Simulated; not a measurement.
# Rh2MnSn, r2SCAN: a self-consistent calculation at fixed positions

Program: an electronic-structure code (development build), plane waves with its own PAW datasets. The cell is strained, with displaced atoms. It was generated, and needn't be a real material.

## Input

Lengths are in Å, energies in eV and positions fractional. Keys for the starting density, mixing and convergence are left out.

```yaml
crystal:
  lattice:
    - [0.013284, 3.169207, 3.15381]
    - [3.133474, 0.011233, 3.155861]
    - [3.11862, 3.156403, 0.026087]
  atoms:
    - { symbol: Rh, position: [0.248299, 0.237195, 0.279578], spin: 1.0 }
    - { symbol: Rh, position: [0.749032, 0.714688, 0.760854], spin: 1.0 }
    - { symbol: Mn, position: [0.987369, 0.011704, 0.012224], spin: 4.5 }
    - { symbol: Sn, position: [0.505946, 0.453535, 0.538046] }
kpoints:
  mp_grid: { grid: [5, 5, 5], shift: [0.0, 0.0, 0.0] }
magnetization:
  spin_polarized: true
  magnetic_field: 58.18
scf:
  occupations: { method: cold, width: 0.0399 }
hamiltonian:
  pseudopotentials: { kind: paw }
  xc: r2scan
basis:
  ecutwfc: 500
```

## Result

- Free energy: -22775.3707 eV per cell, -5693.8427 eV per atom (its zero depends on the PAW datasets)
- Energy extrapolated to zero smearing: -22775.3707 eV per cell
- Valence electrons: 63
- k-points at the start of the run: 63
- Spin: collinear
- Total spin moment of the cell: about 5.0 μB

Electrons near each atom are the smooth valence density's integral over a sphere (radii in Å: Rh 1.40, Mn 1.40, Sn 1.40). The spheres may overlap, only waves up to 11 Å⁻¹ are summed, and the values aren't ionic charges. The spin moments are the program's own, from other spheres that don't overlap.

| Atom | Electrons | Spin moment, μB |
|---|---|---|
| Rh 1 | 16.38 | 0.51 |
| Rh 2 | 16.39 | 0.50 |
| Mn 3 | 14.31 | 3.95 |
| Sn 4 | 12.51 | -0.01 |

Long-wave Fourier components of the smooth valence density, as the integral over the cell of the density times exp(-iG·r), in electrons:

| h k l | d, Å | Re | Im |
|---|---|---|---|
| 1 1 1 | 3.644 | 5.18 | -0.86 |
| 0 1 0 | 3.627 | 0.68 | -3.83 |
| 1 0 0 | 3.624 | 2.08 | 1.26 |
| 0 0 1 | 3.604 | 0.84 | 1.53 |
| 1 0 1 | 3.157 | -3.36 | 0.35 |
| 1 1 0 | 3.142 | -3.14 | -1.35 |
| 0 1 1 | 3.119 | -3.11 | -1.69 |
| 2 1 1 | 2.236 | 29.8 | 0.57 |
| 1 2 1 | 2.224 | 28.9 | 3.38 |
| 1 -1 0 | 2.220 | 29.1 | -2.85 |
| 0 1 -1 | 2.219 | 28.3 | 7.28 |
| 1 1 2 | 2.218 | 29.1 | -3.97 |
| 1 0 -1 | 2.204 | 29.1 | 4.53 |
| 2 1 2 | 1.906 | 0.21 | 0.98 |

This state isn't known to be the ground state.
